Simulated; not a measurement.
# Br6TbNbBa2, PBEsol: a self-consistent calculation at fixed positions

Program: an electronic-structure code (development build), plane waves with its own PAW datasets. The cell is a known structure type with other elements put in, at an estimated volume. It was generated, and needn't be a real material.

## Input

Lengths are in Å, energies in eV and positions fractional. Keys for the starting density, mixing and convergence are left out.

```yaml
crystal:
  lattice:
    - [3.715646, 3.707232, 5.236355]
    - [3.715646, -3.707232, 5.236355]
    - [3.74015, 3.707232, -5.236355]
  atoms:
    - { symbol: Br, position: [0.292, 0.953, 0.193] }
    - { symbol: Br, position: [0.24, 0.515, 0.807] }
    - { symbol: Br, position: [0.708, 0.047, 0.807] }
    - { symbol: Br, position: [0.76, 0.485, 0.193] }
    - { symbol: Tb, position: [0.0, 0.5, 0.5] }
    - { symbol: Br, position: [0.276, 0.547, 0.271] }
    - { symbol: Br, position: [0.724, 0.453, 0.729] }
    - { symbol: Nb, position: [0.5, 0.5, 0.0] }
    - { symbol: Ba, position: [0.7509, 0.9981, 0.2472] }
    - { symbol: Ba, position: [0.2491, 0.0019, 0.7528] }
kpoints:
  mp_grid: { grid: [3, 4, 3], shift: [0.0, 0.5, 0.5] }
magnetization:
  spin_polarized: false
scf:
  occupations: { method: fermi_dirac }
  lower_state_search: "off"
hamiltonian:
  pseudopotentials: { kind: paw }
  xc: pbesol
basis:
  ecutwfc: 420
```

## Result

- Free energy: -42483.0072 eV per cell, -4248.3007 eV per atom (its zero depends on the PAW datasets)
- Energy extrapolated to zero smearing: -42482.5268 eV per cell
- Valence electrons: 94
- k-points at the start of the run: 18
- Spin: not polarised

Electrons near each atom are the smooth valence density's integral over a sphere (radii in Å: Br 1.40, Tb 1.40, Nb 1.40, Ba 1.40). The spheres may overlap, only waves up to 11 Å⁻¹ are summed, and the values aren't ionic charges.

| Atom | Electrons |
|---|---|
| Br 1 | 6.27 |
| Br 2 | 6.27 |
| Br 3 | 6.27 |
| Br 4 | 6.27 |
| Tb 5 | 16.97 |
| Br 6 | 6.28 |
| Br 7 | 6.28 |
| Nb 8 | 12.22 |
| Ba 9 | 7.30 |
| Ba 10 | 7.30 |

Long-wave Fourier components of the smooth valence density, as its integral over the cell times exp(-iG·r), in electrons:

| h k l | d, Å | Re | Im |
|---|---|---|---|
| 0 0 1 | 6.080 | 1.23 | 0.00 |
| 1 1 0 | 6.067 | 0.15 | 0.00 |
| 0 1 -1 | 6.051 | 1.51 | 0.00 |
| 1 0 0 | 6.051 | 1.50 | 0.00 |
| 1 0 1 | 5.257 | -23.4 | 0.00 |
| 0 1 0 | 5.257 | -23.4 | 0.00 |
| 1 1 -1 | 5.236 | 22.9 | 0.00 |
| 1 1 1 | 3.728 | 23.2 | 0.00 |
| 0 1 -2 | 3.713 | -24.2 | 0.00 |
| 1 0 -1 | 3.713 | -24.2 | 0.00 |
| 1 -1 1 | 3.707 | 23.7 | 0.00 |
| 1 2 -1 | 3.707 | -24.6 | 0.00 |
| 2 1 0 | 3.707 | -24.6 | 0.00 |
| 0 1 1 | 3.176 | 8.83 | 0.00 |

This state isn't known to be the ground state.
